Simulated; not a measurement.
# Rh24Sn12, PBE: a self-consistent calculation at fixed positions

Program: an electronic-structure code (development build), plane waves with its own PAW datasets. The cell is a slab in vacuum. It was generated, and needn't be a real material.

## Input

Lengths are in Å, energies in eV and positions fractional. Keys for the starting density, mixing and convergence are left out.

```yaml
crystal:
  lattice:
    - [4.284623, 0.0, 0.0]
    - [0.049155, -5.592778, 0.0]
    - [0.0, 0.0, 41.27155271]
  atoms:
    - { symbol: Rh, position: [0.223821, 0.070888, 0.28852227] }
    - { symbol: Rh, position: [0.225602, 0.975637, 0.4881689] }
    - { symbol: Rh, position: [0.258938, 0.054229, 0.69127011] }
    - { symbol: Rh, position: [0.803956, 0.463183, 0.38748112] }
    - { symbol: Rh, position: [0.733505, 0.400912, 0.59093515] }
    - { symbol: Rh, position: [0.6941, 0.449455, 0.794047] }
    - { symbol: Rh, position: [0.263852, 0.541287, 0.30155387] }
    - { symbol: Rh, position: [0.205245, 0.530984, 0.50413444] }
    - { symbol: Rh, position: [0.235059, 0.504082, 0.70878448] }
    - { symbol: Rh, position: [0.750937, 0.916127, 0.205953] }
    - { symbol: Rh, position: [0.7398, 0.949982, 0.40435042] }
    - { symbol: Rh, position: [0.783966, 0.948347, 0.60927387] }
    - { symbol: Rh, position: [0.226825, 0.162789, 0.36812076] }
    - { symbol: Rh, position: [0.192076, 0.135367, 0.56327972] }
    - { symbol: Rh, position: [0.228301, 0.130976, 0.76382929] }
    - { symbol: Rh, position: [0.767886, 0.360417, 0.25280916] }
    - { symbol: Rh, position: [0.743152, 0.288782, 0.46166199] }
    - { symbol: Rh, position: [0.752799, 0.299145, 0.66131599] }
    - { symbol: Rh, position: [0.239837, 0.639532, 0.22452584] }
    - { symbol: Rh, position: [0.25328, 0.628453, 0.43134277] }
    - { symbol: Rh, position: [0.268506, 0.647916, 0.63135205] }
    - { symbol: Rh, position: [0.726088, 0.788825, 0.33344485] }
    - { symbol: Rh, position: [0.738536, 0.850363, 0.5329695] }
    - { symbol: Rh, position: [0.756965, 0.80274, 0.73284371] }
    - { symbol: Sn, position: [0.276625, 0.688761, 0.36979238] }
    - { symbol: Sn, position: [0.210622, 0.690129, 0.57176471] }
    - { symbol: Sn, position: [0.175255, 0.70987, 0.77613151] }
    - { symbol: Sn, position: [0.791744, 0.793349, 0.26161751] }
    - { symbol: Sn, position: [0.767283, 0.793104, 0.46321] }
    - { symbol: Sn, position: [0.764705, 0.782794, 0.67445156] }
    - { symbol: Sn, position: [0.212775, 0.171975, 0.22132013] }
    - { symbol: Sn, position: [0.244979, 0.2321, 0.42639912] }
    - { symbol: Sn, position: [0.250967, 0.191873, 0.62800635] }
    - { symbol: Sn, position: [0.70718, 0.310242, 0.31755134] }
    - { symbol: Sn, position: [0.765723, 0.302455, 0.52272611] }
    - { symbol: Sn, position: [0.716181, 0.250362, 0.72881856] }
kpoints:
  mp_grid: { grid: [4, 3, 1], shift: [0.5, 0.0, 0.0] }
magnetization:
  spin_polarized: false
scf:
  occupations: { method: fermi_dirac }
  lower_state_search: "off"
hamiltonian:
  pseudopotentials: { kind: paw }
  xc: pbe
efield:
  axis: 3
  dipole_correction: true
  amplitude: 0.248
basis:
  ecutwfc: 420
```

## Result

- Free energy: -225958.9257 eV per cell, -6276.6368 eV per atom (its zero depends on the PAW datasets)
- Energy extrapolated to zero smearing: -225958.3365 eV per cell
- Valence electrons: 576
- k-points at the start of the run: 6
- Spin: not polarised

Electrons near each atom are the smooth valence density's integral over a sphere (radii in Å: Rh 1.40, Sn 1.40). The spheres may overlap, only waves up to 11 Å⁻¹ are summed, and the values aren't ionic charges.

| Atom | Electrons |
|---|---|
| Rh 1 | 16.17 |
| Rh 2 | 16.30 |
| Rh 3 | 16.30 |
| Rh 4 | 16.35 |
| Rh 5 | 16.21 |
| Rh 6 | 15.98 |
| Rh 7 | 16.29 |
| Rh 8 | 16.28 |
| Rh 9 | 16.18 |
| Rh 10 | 16.30 |
| Rh 11 | 16.23 |
| Rh 12 | 16.29 |
| Rh 13 | 16.29 |
| Rh 14 | 16.30 |
| Rh 15 | 16.21 |
| Rh 16 | 16.34 |
| Rh 17 | 16.38 |
| Rh 18 | 16.30 |
| Rh 19 | 16.18 |
| Rh 20 | 16.61 |
| Rh 21 | 16.29 |
| Rh 22 | 16.20 |
| Rh 23 | 16.20 |
| Rh 24 | 16.39 |
| Sn 25 | 12.62 |
| Sn 26 | 12.50 |
| Sn 27 | 12.41 |
| Sn 28 | 12.59 |
| Sn 29 | 12.58 |
| Sn 30 | 12.48 |
| Sn 31 | 12.44 |
| Sn 32 | 12.87 |
| Sn 33 | 12.62 |
| Sn 34 | 12.47 |
| Sn 35 | 12.59 |
| Sn 36 | 12.52 |

Long-wave Fourier components of the smooth valence density, as the integral over the cell of the density times exp(-iG·r), in electrons:

| h k l | d, Å | Re | Im |
|---|---|---|---|
| 0 0 1 | 41.272 | -283 | -5.08 |
| 0 0 2 | 20.636 | -91.9 | -4.18 |
| 0 0 3 | 13.757 | 47.2 | 0.06 |
| 0 0 4 | 10.318 | 67.9 | 16.8 |
| 0 0 5 | 8.254 | 18.8 | -10.3 |
| 0 0 6 | 6.879 | -47.8 | -7.33 |
| 0 0 7 | 5.896 | -28.7 | 0.84 |
| 0 1 0 | 5.593 | -2.78 | -1.61 |
| 0 1 1 | 5.542 | 11.2 | 2.23 |
| 0 1 -1 | 5.542 | -14.4 | 5.63 |
| 0 1 2 | 5.398 | 2.68 | -21.6 |
| 0 1 -2 | 5.398 | 9.65 | 21.1 |
| 0 1 3 | 5.181 | -5.06 | -0.79 |
| 0 1 -3 | 5.181 | -3.53 | -16.1 |

This state isn't known to be the ground state.
